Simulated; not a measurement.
# Cu2P4Y2, r2SCAN: a self-consistent calculation at fixed positions

Program: an electronic-structure code (development build), plane waves with its own PAW datasets. The cell is disordered. It was generated, and needn't be a real material.

## Input

Lengths are in Å, energies in eV and positions fractional. Keys for the starting density, mixing and convergence are left out.

```yaml
crystal:
  lattice:
    - [6.743661, 0.964149, -0.330143]
    - [-0.653467, 5.851442, 0.564728]
    - [0.136708, 0.412281, 3.780551]
  atoms:
    - { symbol: Cu, position: [0.178692, 0.302121, 0.878913] }
    - { symbol: Cu, position: [0.407292, 0.384358, 0.354509] }
    - { symbol: P, position: [0.553036, 0.01812, 0.626967] }
    - { symbol: P, position: [0.592132, 0.636016, 0.649089] }
    - { symbol: "Y", position: [0.126771, 0.920836, 0.518283] }
    - { symbol: "Y", position: [0.771832, 0.242226, 0.058461] }
    - { symbol: P, position: [0.04725, 0.513518, 0.308369] }
    - { symbol: P, position: [0.405004, 0.779969, 0.06673] }
kpoints:
  mp_grid: { grid: [3, 3, 5], shift: [0.5, 0.0, 0.0] }
magnetization:
  spin_polarized: false
scf:
  occupations: { method: fermi_dirac }
  lower_state_search: "off"
hamiltonian:
  pseudopotentials: { kind: paw }
  xc: r2scan
basis:
  ecutwfc: 500
```

## Result

- Free energy: -24020.0014 eV per cell, -3002.5002 eV per atom (its zero depends on the PAW datasets)
- Energy extrapolated to zero smearing: -24019.9450 eV per cell
- Valence electrons: 80
- k-points at the start of the run: 23
- Spin: not polarised

Electrons near each atom are the smooth valence density's integral over a sphere (radii in Å: Cu 1.40, P 1.39, Y 1.40). The spheres may overlap, only waves up to 11 Å⁻¹ are summed, and the values aren't ionic charges.

| Atom | Electrons |
|---|---|
| Cu 1 | 18.70 |
| Cu 2 | 18.81 |
| P 3 | 4.91 |
| P 4 | 4.68 |
| Y 5 | 8.89 |
| Y 6 | 8.94 |
| P 7 | 4.55 |
| P 8 | 4.81 |

Long-wave Fourier components of the smooth valence density, as its integral over the cell times exp(-iG·r), in electrons:

| h k l | d, Å | Re | Im |
|---|---|---|---|
| 1 0 0 | 6.818 | -6.22 | -23.4 |
| 0 1 0 | 5.796 | -12.6 | -26.3 |
| 1 1 0 | 4.473 | -1.90 | 7.69 |
| 1 -1 0 | 4.360 | 17.7 | 7.73 |
| 0 0 1 | 3.730 | -0.32 | -2.73 |
| 0 1 1 | 3.464 | -1.61 | -3.09 |
| 2 0 0 | 3.409 | -4.02 | -5.04 |
| 1 0 -1 | 3.276 | 6.61 | -8.00 |
| 1 0 1 | 3.269 | 12.2 | 13.2 |
| 1 1 1 | 3.105 | 2.83 | -24.4 |
| 1 -1 -1 | 3.072 | -0.14 | 15.1 |
| 2 1 0 | 2.972 | -0.70 | 1.02 |
| 2 -1 0 | 2.906 | -3.62 | -20.0 |
| 0 2 0 | 2.898 | -10.4 | 24.9 |

This state isn't known to be the ground state.
